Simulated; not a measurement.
# O4Ni2Na2, r2SCAN: a self-consistent calculation at fixed positions

Program: an electronic-structure code (development build), plane waves with its own PAW datasets. The cell matches entry 4124638 of the Crystallography Open Database, at 0.983 times its volume per atom.

## Input

Lengths are in Å, energies in eV and positions fractional. Keys for the starting density, mixing and convergence are left out.

```yaml
crystal:
  lattice:
    - [2.64954826, 1.42170882, 0.0]
    - [2.64954826, -1.42170882, 0.0]
    - [3.89261887, 0.0, -10.41128306]
  atoms:
    - { symbol: O, position: [0.278, 0.278, 0.1025] }
    - { symbol: O, position: [0.278, 0.278, 0.6025] }
    - { symbol: O, position: [0.722, 0.722, 0.3975] }
    - { symbol: O, position: [0.722, 0.722, 0.8975] }
    - { symbol: Ni, position: [0.0, 0.0, 0.0] }
    - { symbol: Ni, position: [0.0, 0.0, 0.5] }
    - { symbol: Na, position: [0.5, 0.5, 0.25] }
    - { symbol: Na, position: [0.5, 0.5, 0.75] }
kpoints:
  mp_grid: { grid: [7, 7, 2], shift: [0.0, 0.0, 0.0] }
magnetization:
  spin_polarized: true
scf:
  occupations: { method: fermi_dirac }
hamiltonian:
  pseudopotentials: { kind: paw }
  xc: r2scan
basis:
  ecutwfc: 500
```

## Result

- Free energy: -16942.8556 eV per cell, -2117.8570 eV per atom (its zero depends on the PAW datasets)
- Energy extrapolated to zero smearing: -16942.8406 eV per cell
- Valence electrons: 78
- k-points at the start of the run: 32
- Spin: collinear
- Total spin moment of the cell: about 2.0 μB

Electrons near each atom are the smooth valence density's integral over a sphere (radii in Å: O 0.95, Ni 1.38, Na 1.40). The spheres may overlap, only waves up to 11 Å⁻¹ are summed, and the values aren't ionic charges. The spin moments are the program's own, from other spheres that don't overlap.

| Atom | Electrons | Spin moment, μB |
|---|---|---|
| O 1 | 5.69 | 0.05 |
| O 2 | 5.69 | 0.05 |
| O 3 | 5.69 | 0.05 |
| O 4 | 5.69 | 0.05 |
| Ni 5 | 18.12 | 0.87 |
| Ni 6 | 18.12 | 0.87 |
| Na 7 | 8.66 | 0.00 |
| Na 8 | 8.66 | 0.00 |

Long-wave Fourier components of the smooth valence density, as its integral over the cell times exp(-iG·r), in electrons:

| h k l | d, Å | Re | Im |
|---|---|---|---|
| 0 0 2 | 5.206 | 22.4 | 0.00 |
| 1 1 2 | 2.626 | 13.6 | 0.00 |
| 0 0 4 | 2.603 | 23.7 | 0.00 |
| 1 1 0 | 2.482 | 21.9 | 0.00 |
| 0 1 0 | 2.467 | 9.34 | 0.00 |
| 1 0 0 | 2.467 | 9.34 | 0.00 |
| 1 0 2 | 2.397 | 20.9 | 0.00 |
| 0 1 2 | 2.397 | 20.9 | 0.00 |
| 1 1 4 | 2.228 | 47.5 | 0.00 |
| 0 1 -2 | 2.093 | 44.3 | 0.00 |
| 1 0 -2 | 2.093 | 44.3 | 0.00 |
| 1 1 -2 | 1.986 | 3.20 | 0.00 |
| 1 0 4 | 1.970 | 5.71 | 0.00 |
| 0 1 4 | 1.970 | 5.71 | 0.00 |

This state isn't known to be the ground state.
